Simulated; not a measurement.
# C2Se2Ho2, PBE: a self-consistent calculation at fixed positions

Program: an electronic-structure code (development build), plane waves with its own PAW datasets. The cell is a known structure type with other elements put in, then strained and with its atoms displaced. It was generated, and needn't be a real material.

## Input

Lengths are in Å, energies in eV and positions fractional. Keys for the starting density, mixing and convergence are left out.

```yaml
crystal:
  lattice:
    - [3.731485, -0.050047, 0.040803]
    - [-0.050047, 3.696773, 0.021041]
    - [0.084529, 0.043589, 7.780176]
  atoms:
    - { symbol: C, position: [0.005876, 0.992777, 0.9994] }
    - { symbol: C, position: [0.516838, 0.503503, 0.994905] }
    - { symbol: Se, position: [0.511162, 0.010777, 0.645719] }
    - { symbol: Se, position: [0.000244, 0.500994, 0.359362] }
    - { symbol: Ho, position: [0.484324, 0.0116, 0.254773] }
    - { symbol: Ho, position: [0.013347, 0.492988, 0.740873] }
kpoints:
  mp_grid: { grid: [5, 5, 3], shift: [0.5, 0.0, 0.5] }
magnetization:
  spin_polarized: false
scf:
  occupations: { method: gaussian, width: 0.0129 }
  lower_state_search: "off"
hamiltonian:
  pseudopotentials: { kind: paw }
  xc: pbe
total_charge: 1
basis:
  ecutwfc: 420
```

## Result

- Free energy: -34083.0200 eV per cell, -5680.5033 eV per atom (its zero depends on the PAW datasets)
- Energy extrapolated to zero smearing: -34083.0173 eV per cell
- Valence electrons: 81
- k-points at the start of the run: 38
- Spin: not polarised

Electrons near each atom are the smooth valence density's integral over a sphere (radii in Å: C 1.06, Se 1.40, Ho 1.40). The spheres may overlap, only waves up to 11 Å⁻¹ are summed, and the values aren't ionic charges.

| Atom | Electrons |
|---|---|
| C 1 | 3.06 |
| C 2 | 3.06 |
| Se 3 | 15.05 |
| Se 4 | 15.05 |
| Ho 5 | 18.94 |
| Ho 6 | 18.98 |

Long-wave Fourier components of the smooth valence density, as its integral over the cell times exp(-iG·r), in electrons:

| h k l | d, Å | Re | Im |
|---|---|---|---|
| 0 0 1 | 7.778 | -12.9 | 0.41 |
| 0 0 2 | 3.889 | -31.4 | -0.48 |
| 1 0 0 | 3.730 | 0.08 | -1.79 |
| 0 1 0 | 3.696 | -0.07 | -2.37 |
| 1 0 1 | 3.392 | -1.60 | 10.4 |
| 0 1 1 | 3.353 | 0.97 | -10.1 |
| 1 0 -1 | 3.335 | 0.20 | -10.7 |
| 0 1 -1 | 3.323 | 0.44 | 11.4 |
| 1 0 2 | 2.722 | 1.32 | 19.7 |
| 0 1 2 | 2.695 | -1.41 | -15.8 |
| 0 1 -2 | 2.663 | 0.08 | 19.1 |
| 1 0 -2 | 2.663 | 0.05 | -15.0 |
| 1 -1 0 | 2.662 | -40.7 | -0.88 |
| 0 0 3 | 2.593 | 24.4 | -0.54 |

This state isn't known to be the ground state.
